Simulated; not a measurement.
# Ga2Fe6, r2SCAN: a self-consistent calculation at fixed positions

Program: an electronic-structure code (development build), plane waves with its own PAW datasets. The cell is strained, with displaced atoms. It was generated, and needn't be a real material.

## Input

Lengths are in Å, energies in eV and positions fractional. Keys for the starting density, mixing and convergence are left out.

```yaml
crystal:
  lattice:
    - [7.536871, 0.020756, -0.007404]
    - [0.010378, 3.757125, 0.003006]
    - [-0.003702, 0.003006, 3.760366]
  atoms:
    - { symbol: Ga, position: [0.993589, 0.998263, 0.982086] }
    - { symbol: Ga, position: [0.489788, 0.067244, 0.023275] }
    - { symbol: Fe, position: [0.00102, 0.510371, 0.528754] }
    - { symbol: Fe, position: [0.494075, 0.511144, 0.481236] }
    - { symbol: Fe, position: [0.230443, 0.039204, 0.588493] }
    - { symbol: Fe, position: [0.778643, 0.039835, 0.539837] }
    - { symbol: Fe, position: [0.264814, 0.516363, 0.988335] }
    - { symbol: Fe, position: [0.746762, 0.544189, 0.052578] }
kpoints:
  mp_grid: { grid: [3, 5, 5], shift: [0.0, 0.0, 0.5] }
magnetization:
  spin_polarized: false
scf:
  occupations: { method: fermi_dirac }
  lower_state_search: "off"
hamiltonian:
  pseudopotentials: { kind: paw }
  xc: r2scan
basis:
  ecutwfc: 500
```

## Result

- Free energy: -34487.9781 eV per cell, -4310.9973 eV per atom (its zero depends on the PAW datasets)
- Energy extrapolated to zero smearing: -34487.6337 eV per cell
- Valence electrons: 122
- k-points at the start of the run: 38
- Spin: not polarised

Electrons near each atom are the smooth valence density's integral over a sphere (radii in Å: Ga 1.40, Fe 1.40). The spheres may overlap, only waves up to 11 Å⁻¹ are summed, and the values aren't ionic charges.

| Atom | Electrons |
|---|---|
| Ga 1 | 12.49 |
| Ga 2 | 12.32 |
| Fe 3 | 15.78 |
| Fe 4 | 15.66 |
| Fe 5 | 15.82 |
| Fe 6 | 15.70 |
| Fe 7 | 15.79 |
| Fe 8 | 15.66 |

Long-wave Fourier components of the smooth valence density, as its integral over the cell times exp(-iG·r), in electrons:

| h k l | d, Å | Re | Im |
|---|---|---|---|
| 1 0 0 | 7.537 | 2.86 | -1.01 |
| 2 0 0 | 3.768 | -4.04 | 6.20 |
| 0 0 1 | 3.760 | -3.60 | 7.22 |
| 0 1 0 | 3.757 | -6.39 | -3.82 |
| 1 1 0 | 3.370 | 3.49 | 3.54 |
| 1 0 -1 | 3.368 | -12.7 | -9.14 |
| 1 0 1 | 3.362 | 3.53 | 5.87 |
| 1 -1 0 | 3.355 | 8.11 | -2.34 |
| 2 1 0 | 2.668 | -3.44 | -0.36 |
| 2 0 -1 | 2.664 | -6.64 | 6.11 |
| 0 1 1 | 2.660 | 0.50 | 13.6 |
| 2 0 1 | 2.659 | -5.93 | -3.66 |
| 0 1 -1 | 2.656 | -4.15 | -5.91 |
| 2 -1 0 | 2.653 | -4.63 | 1.54 |

This state isn't known to be the ground state.
